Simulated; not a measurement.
# P2Rb2H4O8, r2SCAN: a self-consistent calculation at fixed positions

Program: an electronic-structure code (development build), plane waves with its own PAW datasets. The cell is strained, with displaced atoms. It was generated, and needn't be a real material.

## Input

Lengths are in Å, energies in eV and positions fractional. Keys for the starting density, mixing and convergence are left out.

```yaml
crystal:
  lattice:
    - [6.221615, 0.01078, 4.596834]
    - [0.094414, 6.369107, -0.113111]
    - [-1.713436, -0.107149, 4.755484]
  atoms:
    - { symbol: P, position: [0.240881, 0.751964, 0.298569] }
    - { symbol: P, position: [0.752045, 0.243442, 0.711697] }
    - { symbol: Rb, position: [0.260646, 0.261835, 0.780709] }
    - { symbol: Rb, position: [0.72849, 0.749712, 0.201217] }
    - { symbol: H, position: [0.408285, 0.748728, 0.806151] }
    - { symbol: H, position: [0.584252, 0.248214, 0.206691] }
    - { symbol: O, position: [0.398587, 0.755368, 0.001487] }
    - { symbol: O, position: [0.591821, 0.247203, 0.996814] }
    - { symbol: O, position: [0.341392, 0.746927, 0.516631] }
    - { symbol: O, position: [0.664915, 0.265202, 0.488963] }
    - { symbol: H, position: [0.999227, 0.499269, 0.511351] }
    - { symbol: H, position: [0.998297, 0.995895, 0.505323] }
    - { symbol: O, position: [0.129994, 0.557709, 0.293288] }
    - { symbol: O, position: [0.872346, 0.053128, 0.704688] }
    - { symbol: O, position: [0.86496, 0.444542, 0.702611] }
    - { symbol: O, position: [0.127866, 0.940958, 0.286861] }
kpoints:
  mp_grid: { grid: [3, 3, 4], shift: [0.0, 0.5, 0.0] }
magnetization:
  spin_polarized: false
scf:
  occupations: { method: fermi_dirac }
  lower_state_search: "off"
hamiltonian:
  pseudopotentials: { kind: paw }
  xc: r2scan
basis:
  ecutwfc: 500
```

## Result

- Free energy: -12695.5243 eV per cell, -793.4703 eV per atom (its zero depends on the PAW datasets)
- Energy extrapolated to zero smearing: -12695.5243 eV per cell
- Valence electrons: 80
- k-points at the start of the run: 19
- Spin: not polarised

Electrons near each atom are the smooth valence density's integral over a sphere (radii in Å: P 1.39, Rb 1.40, H 0.66, O 0.95). The spheres may overlap, only waves up to 11 Å⁻¹ are summed, and the values aren't ionic charges.

| Atom | Electrons |
|---|---|
| P 1 | 9.70 |
| P 2 | 9.77 |
| Rb 3 | 7.43 |
| Rb 4 | 7.44 |
| H 5 | 1.02 |
| H 6 | 0.84 |
| O 7 | 6.02 |
| O 8 | 5.97 |
| O 9 | 5.90 |
| O 10 | 5.95 |
| H 11 | 0.64 |
| H 12 | 0.71 |
| O 13 | 5.96 |
| O 14 | 5.98 |
| O 15 | 5.95 |
| O 16 | 5.98 |

Long-wave Fourier components of the smooth valence density, as the integral over the cell of the density times exp(-iG·r), in electrons:

| h k l | d, Å | Re | Im |
|---|---|---|---|
| 1 0 0 | 7.411 | -0.79 | -0.14 |
| 0 1 0 | 6.364 | -0.76 | 0.39 |
| 1 1 0 | 4.866 | 15.6 | -0.06 |
| 0 0 1 | 4.839 | -5.30 | 0.41 |
| 1 -1 0 | 4.791 | -14.9 | 0.11 |
| 1 0 1 | 4.718 | -16.8 | 0.03 |
| 0 1 -1 | 3.940 | -19.3 | 0.95 |
| 1 -1 1 | 3.854 | 2.15 | 0.36 |
| 0 1 1 | 3.770 | 20.6 | 0.26 |
| 1 1 1 | 3.729 | -3.64 | 0.42 |
| 2 0 0 | 3.705 | -15.2 | -0.46 |
| 1 0 -1 | 3.606 | -1.31 | 0.00 |
| 2 0 1 | 3.459 | -16.6 | -1.06 |
| 2 1 0 | 3.224 | -8.51 | 0.38 |

This state isn't known to be the ground state.
